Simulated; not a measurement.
# Sb2Te4Sn, r2SCAN: a self-consistent calculation at fixed positions

Program: an electronic-structure code (development build), plane waves with its own PAW datasets. The cell is strained, with displaced atoms. It was generated, and needn't be a real material.

## Input

Lengths are in Å, energies in eV and positions fractional. Keys for the starting density, mixing and convergence are left out.

```yaml
crystal:
  lattice:
    - [4.293611, -0.026197, -0.000297]
    - [-2.169492, 3.789463, -0.093511]
    - [-2.155325, 0.923102, 13.587369]
  atoms:
    - { symbol: Sb, position: [0.42286, 0.571864, 0.305774] }
    - { symbol: Sb, position: [0.561789, 0.418577, 0.696034] }
    - { symbol: Te, position: [0.147507, 0.839459, 0.444357] }
    - { symbol: Te, position: [0.857334, 0.166251, 0.555527] }
    - { symbol: Sn, position: [0.024858, 0.023676, 0.000617] }
    - { symbol: Te, position: [0.286238, 0.723432, 0.858973] }
    - { symbol: Te, position: [0.725132, 0.287749, 0.14469] }
kpoints:
  mp_grid: { grid: [5, 5, 2], shift: [0.0, 0.5, 0.5] }
magnetization:
  spin_polarized: false
scf:
  occupations: { method: fermi_dirac, width: 0.0131 }
  lower_state_search: "off"
hamiltonian:
  pseudopotentials: { kind: paw }
  xc: r2scan
basis:
  ecutwfc: 500
```

## Result

- Free energy: -47015.6601 eV per cell, -6716.5229 eV per atom (its zero depends on the PAW datasets)
- Energy extrapolated to zero smearing: -47015.6600 eV per cell
- Valence electrons: 108
- k-points at the start of the run: 25
- Spin: not polarised

Electrons near each atom are the smooth valence density's integral over a sphere (radii in Å: Sb 1.40, Te 1.40, Sn 1.40). The spheres may overlap, only waves up to 11 Å⁻¹ are summed, and the values aren't ionic charges.

| Atom | Electrons |
|---|---|
| Sb 1 | 12.87 |
| Sb 2 | 12.87 |
| Te 3 | 14.12 |
| Te 4 | 14.11 |
| Sn 5 | 12.03 |
| Te 6 | 14.04 |
| Te 7 | 14.04 |

Long-wave Fourier components of the smooth valence density, as the integral over the cell of the density times exp(-iG·r), in electrons:

| h k l | d, Å | Re | Im |
|---|---|---|---|
| 0 0 1 | 13.606 | -6.03 | -0.23 |
| 0 0 2 | 6.803 | 7.18 | 0.29 |
| 0 0 3 | 4.535 | -4.22 | 0.30 |
| 0 1 0 | 3.774 | -1.86 | -2.00 |
| 1 -1 -1 | 3.727 | -1.74 | -0.52 |
| 1 -1 0 | 3.705 | -6.23 | 0.15 |
| 1 0 0 | 3.689 | 0.02 | -2.39 |
| 0 1 1 | 3.677 | 0.59 | -0.08 |
| 1 0 -1 | 3.669 | -2.38 | -0.08 |
| 0 1 -1 | 3.598 | 3.52 | -1.45 |
| 1 -1 -2 | 3.493 | 3.59 | 0.26 |
| 1 0 1 | 3.461 | 3.01 | -1.88 |
| 1 -1 1 | 3.441 | 1.60 | 0.25 |
| 1 0 -2 | 3.412 | -2.67 | -0.58 |

This state isn't known to be the ground state.
